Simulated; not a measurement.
# SrAg2Sn2, r2SCAN with spin-orbit coupling: a self-consistent calculation at fixed positions

Program: an electronic-structure code (development build), plane waves with its own PAW datasets. The cell is a crystal's, with a point defect. It was generated, and needn't be a real material.

## Input

Lengths are in Å, energies in eV and positions fractional. Keys for the starting density, mixing and convergence are left out.

```yaml
crystal:
  lattice:
    - [-0.004963, 4.605005, -0.006188]
    - [4.61048, -0.004963, 0.010327]
    - [2.290575, 2.307322, -5.429897]
  atoms:
    - { symbol: Sr, position: [0.016666, 0.995719, 0.049592] }
    - { symbol: Ag, position: [0.743632, 0.251802, 0.513054] }
    - { symbol: Ag, position: [0.26617, 0.74391, 0.510053] }
    - { symbol: Sn, position: [0.371797, 0.382201, 0.23437] }
    - { symbol: Sn, position: [0.621831, 0.609901, 0.771899] }
kpoints:
  mp_grid: { grid: [4, 4, 4], shift: [0.0, 0.0, 0.5] }
magnetization:
  noncollinear: true
  spin_orbit: true
scf:
  occupations: { method: fermi_dirac, width: 0.0373 }
hamiltonian:
  pseudopotentials: { kind: paw_fr }
  xc: r2scan
basis:
  ecutwfc: 500
```

## Result

- Free energy: -30801.2762 eV per cell, -6160.2552 eV per atom (its zero depends on the PAW datasets)
- Energy extrapolated to zero smearing: -30801.2719 eV per cell
- Valence electrons: 76
- k-points at the start of the run: 32
- Spin: spinor wavefunctions, with every site's spin moment under 0.01 μB

Electrons near each atom are the smooth valence density's integral over a sphere (radii in Å: Sr 1.40, Ag 1.40, Sn 1.40). The spheres may overlap, only waves up to 11 Å⁻¹ are summed, and the values aren't ionic charges.

| Atom | Electrons |
|---|---|
| Sr 1 | 8.05 |
| Ag 2 | 18.21 |
| Ag 3 | 18.21 |
| Sn 4 | 12.55 |
| Sn 5 | 12.54 |

Long-wave Fourier components of the smooth valence density, as its integral over the cell times exp(-iG·r), in electrons:

| h k l | d, Å | Re | Im |
|---|---|---|---|
| 0 0 1 | 5.432 | -23.3 | 0.04 |
| 0 1 0 | 4.251 | -10.1 | -0.24 |
| 1 0 1 | 4.244 | -8.64 | -2.79 |
| 0 1 1 | 4.237 | -8.22 | -1.94 |
| 1 0 0 | 4.236 | -10.5 | -0.91 |
| 1 -1 0 | 3.262 | -4.18 | 0.44 |
| 1 1 1 | 3.255 | -4.53 | 0.94 |
| 0 1 -1 | 2.854 | 13.2 | 1.86 |
| 1 0 2 | 2.850 | 10.1 | -2.81 |
| 1 0 -1 | 2.843 | 15.8 | 1.34 |
| 0 1 2 | 2.842 | 11.5 | -2.41 |
| 1 -1 1 | 2.803 | 30.4 | -4.67 |
| 1 1 0 | 2.793 | 29.1 | -0.70 |
| 1 1 2 | 2.790 | 29.3 | -6.55 |

This state isn't known to be the ground state.
